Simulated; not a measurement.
# Cu4Pb2O4, a composed functional: a self-consistent calculation at fixed positions

Program: an electronic-structure code (development build), plane waves with its own PAW datasets. The cell matches entry 1535315 of the Crystallography Open Database, at 0.996 times its volume per atom.

## Input

Lengths are in Å, energies in eV and positions fractional. Keys for the starting density, mixing and convergence are left out.

```yaml
crystal:
  lattice:
    - [4.106351, 4.139761, 0.0]
    - [4.106351, -4.139761, 0.0]
    - [4.068046, 0.0, -4.420705]
  atoms:
    - { symbol: Cu, position: [0.0, 0.0, 0.0] }
    - { symbol: Cu, position: [0.0, 0.0, 0.5] }
    - { symbol: Pb, position: [0.3725, 0.6275, 0.75] }
    - { symbol: Pb, position: [0.6275, 0.3725, 0.25] }
    - { symbol: O, position: [0.3541, 0.9875, 0.7899] }
    - { symbol: O, position: [0.0125, 0.6459, 0.7101] }
    - { symbol: O, position: [0.6459, 0.0125, 0.2101] }
    - { symbol: O, position: [0.9875, 0.3541, 0.2899] }
    - { symbol: Cu, position: [0.5, 0.0, 0.0] }
    - { symbol: Cu, position: [0.0, 0.5, 0.5] }
kpoints:
  mp_grid: { grid: [2, 2, 3], shift: [0, 0, 0] }
magnetization:
  spin_polarized: false
scf:
  occupations: { method: fermi_dirac, width: 0.0192 }
hamiltonian:
  pseudopotentials: { kind: paw }
  xc:
    exchange: pbe
    correlation: pbe
    exx: { coeff: 0.282, omega: 0.297 }
basis:
  ecutwfc: 420
```

## Result

The hybrid ran on the mesh above. Its free energy and density were then corrected to a 4×4×4 mesh, by adding the change that a PBE run showed between the two meshes.

- Free energy: -52582.8731 eV per cell, -5258.2873 eV per atom (its zero depends on the PAW datasets)
- Valence electrons: 128
- k-points at the start of the run: 6
- Spin: not polarised

Electrons near each atom are the smooth valence density's integral over a sphere (radii in Å: Cu 1.40, Pb 1.40, O 0.95). The spheres may overlap, only waves up to 11 Å⁻¹ are summed, and the values aren't ionic charges.

| Atom | Electrons |
|---|---|
| Cu 1 | 18.95 |
| Cu 2 | 18.95 |
| Pb 3 | 11.95 |
| Pb 4 | 11.95 |
| O 5 | 5.75 |
| O 6 | 5.75 |
| O 7 | 5.75 |
| O 8 | 5.75 |
| Cu 9 | 18.99 |
| Cu 10 | 18.99 |

Long-wave Fourier components of the smooth valence density, as the integral over the cell of the density times exp(-iG·r), in electrons:

| h k l | d, Å | Re | Im |
|---|---|---|---|
| 0 1 0 | 4.881 | 23.4 | 0.00 |
| 1 0 0 | 4.881 | 23.4 | 0.00 |
| 0 1 1 | 4.854 | 13.9 | 0.00 |
| 1 0 1 | 4.854 | -13.9 | 0.00 |
| 1 -1 0 | 4.140 | -14.4 | 0.00 |
| 1 -1 -1 | 3.022 | 2.05 | 0.00 |
| 1 -1 1 | 3.022 | -2.05 | 0.00 |
| 1 1 0 | 3.022 | 5.28 | 0.00 |
| 1 1 2 | 2.996 | 0.73 | 0.00 |
| 0 2 1 | 2.915 | 24.2 | 0.00 |
| 2 0 1 | 2.915 | -24.2 | 0.00 |
| 0 1 -1 | 2.637 | 46.7 | 0.00 |
| 1 0 -1 | 2.637 | -46.7 | 0.00 |
| 0 1 2 | 2.624 | 36.4 | 0.00 |

This state isn't known to be the ground state.
